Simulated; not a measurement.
# Ni2Ti4O8, r2SCAN: a self-consistent calculation at fixed positions

Program: an electronic-structure code (development build), plane waves with its own PAW datasets. The cell is a known structure type with other elements put in, at an estimated volume. It was generated, and needn't be a real material.

## Input

Lengths are in Å, energies in eV and positions fractional. Keys for the starting density, mixing and convergence are left out.

```yaml
crystal:
  lattice:
    - [0.0, 4.22541055, 4.22541055]
    - [4.22541055, 0.0, 4.22541055]
    - [4.22541055, 4.22541055, 0.0]
  atoms:
    - { symbol: Ni, position: [0.125, 0.125, 0.125] }
    - { symbol: Ni, position: [0.875, 0.875, 0.875] }
    - { symbol: Ti, position: [0.5, 0.5, 0.5] }
    - { symbol: Ti, position: [0.0, 0.5, 0.5] }
    - { symbol: Ti, position: [0.5, 0.5, 0.0] }
    - { symbol: Ti, position: [0.5, 0.0, 0.5] }
    - { symbol: O, position: [0.2642, 0.2642, 0.2642] }
    - { symbol: O, position: [0.2926, 0.7358, 0.7358] }
    - { symbol: O, position: [0.2642, 0.2642, 0.7074] }
    - { symbol: O, position: [0.7358, 0.2926, 0.7358] }
    - { symbol: O, position: [0.7074, 0.2642, 0.2642] }
    - { symbol: O, position: [0.7358, 0.7358, 0.7358] }
    - { symbol: O, position: [0.2642, 0.7074, 0.2642] }
    - { symbol: O, position: [0.7358, 0.7358, 0.2926] }
kpoints:
  mp_grid: { grid: [4, 4, 4], shift: [0.0, 0.0, 0.0] }
magnetization:
  spin_polarized: false
scf:
  occupations: { method: cold, width: 0.179 }
  lower_state_search: "off"
hamiltonian:
  pseudopotentials: { kind: paw }
  xc: r2scan
basis:
  ecutwfc: 500
```

## Result

- Free energy: -26270.8941 eV per cell, -1876.4924 eV per atom (its zero depends on the PAW datasets)
- Energy extrapolated to zero smearing: -26270.9225 eV per cell
- Valence electrons: 132
- k-points at the start of the run: 8
- Spin: not polarised

Electrons near each atom are the smooth valence density's integral over a sphere (radii in Å: Ni 1.38, Ti 1.40, O 0.95). The spheres may overlap, only waves up to 11 Å⁻¹ are summed, and the values aren't ionic charges.

| Atom | Electrons |
|---|---|
| Ni 1 | 17.60 |
| Ni 2 | 17.60 |
| Ti 3 | 11.76 |
| Ti 4 | 11.76 |
| Ti 5 | 11.76 |
| Ti 6 | 11.76 |
| O 7 | 5.80 |
| O 8 | 5.80 |
| O 9 | 5.80 |
| O 10 | 5.80 |
| O 11 | 5.80 |
| O 12 | 5.80 |
| O 13 | 5.80 |
| O 14 | 5.80 |

Long-wave Fourier components of the smooth valence density, as its integral over the cell times exp(-iG·r), in electrons:

| h k l | d, Å | Re | Im |
|---|---|---|---|
| 0 0 1 | 4.879 | -2.18 | 0.00 |
| 0 1 0 | 4.879 | -2.18 | 0.00 |
| 1 0 0 | 4.879 | -2.18 | 0.00 |
| 1 1 1 | 4.879 | 2.18 | 0.00 |
| 0 1 -1 | 2.988 | 28.4 | 0.00 |
| 1 0 -1 | 2.988 | 28.4 | 0.00 |
| 1 1 2 | 2.988 | -28.4 | 0.00 |
| 1 2 1 | 2.988 | -28.4 | 0.00 |
| 1 -1 0 | 2.988 | 28.4 | 0.00 |
| 2 1 1 | 2.988 | -28.4 | 0.00 |
| 0 1 2 | 2.548 | -28.7 | 0.00 |
| 0 2 1 | 2.548 | -28.7 | 0.00 |
| 1 0 2 | 2.548 | -28.7 | 0.00 |
| 1 2 2 | 2.548 | -28.7 | 0.00 |

This state isn't known to be the ground state.
